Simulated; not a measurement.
# SnTiPt, LDA: a self-consistent calculation at fixed positions

Program: an electronic-structure code (development build), plane waves with its own PAW datasets. The cell is a slab in vacuum. It was generated, and needn't be a real material.

## Input

Lengths are in Å, energies in eV and positions fractional. Keys for the starting density, mixing and convergence are left out.

```yaml
crystal:
  lattice:
    - [7.509564, 0.0, 0.0]
    - [1.173004, 4.284426, 0.0]
    - [0.0, 0.0, 10.446184]
  atoms:
    - { symbol: Sn, position: [0.571321, 0.569604, 0.034997] }
    - { symbol: Ti, position: [0.360169, 0.226499, 0.10728] }
    - { symbol: Pt, position: [0.953075, 0.355248, 0.098442] }
kpoints:
  mp_grid: { grid: [3, 4, 1], shift: [0.0, 0.0, 0.0] }
magnetization:
  spin_polarized: false
scf:
  occupations: { method: methfessel_paxton, width: 0.0164 }
  lower_state_search: "off"
hamiltonian:
  pseudopotentials: { kind: paw }
  xc: lda
basis:
  ecutwfc: 420
```

## Result

- Free energy: -20566.9675 eV per cell, -6855.6558 eV per atom (its zero depends on the PAW datasets)
- Energy extrapolated to zero smearing: -20566.9671 eV per cell
- Valence electrons: 44
- k-points at the start of the run: 7
- Spin: not polarised

Electrons near each atom are the smooth valence density's integral over a sphere (radii in Å: Sn 1.40, Ti 1.40, Pt 1.40). The spheres may overlap, only waves up to 11 Å⁻¹ are summed, and the values aren't ionic charges.

| Atom | Electrons |
|---|---|
| Sn 1 | 12.22 |
| Ti 2 | 10.51 |
| Pt 3 | 16.61 |

Long-wave Fourier components of the smooth valence density, as the integral over the cell of the density times exp(-iG·r), in electrons:

| h k l | d, Å | Re | Im |
|---|---|---|---|
| 0 0 1 | 10.446 | 35.9 | -19.9 |
| 1 0 0 | 7.243 | -2.14 | 2.12 |
| 1 0 1 | 5.952 | -4.23 | 0.21 |
| 1 0 -1 | 5.952 | -2.22 | 5.05 |
| 0 0 2 | 5.223 | 17.5 | -28.7 |
| 0 1 0 | 4.284 | -16.6 | -15.3 |
| 1 0 2 | 4.237 | -6.53 | 0.91 |
| 1 0 -2 | 4.237 | -4.41 | 6.58 |
| 1 1 0 | 4.206 | -5.89 | -16.2 |
| 0 1 1 | 3.964 | -24.8 | -5.14 |
| 0 1 -1 | 3.964 | -4.07 | -17.1 |
| 1 1 1 | 3.902 | -9.58 | -8.09 |
| 1 1 -1 | 3.902 | 2.64 | -19.7 |
| 2 0 0 | 3.622 | 15.1 | 7.71 |

This state isn't known to be the ground state.
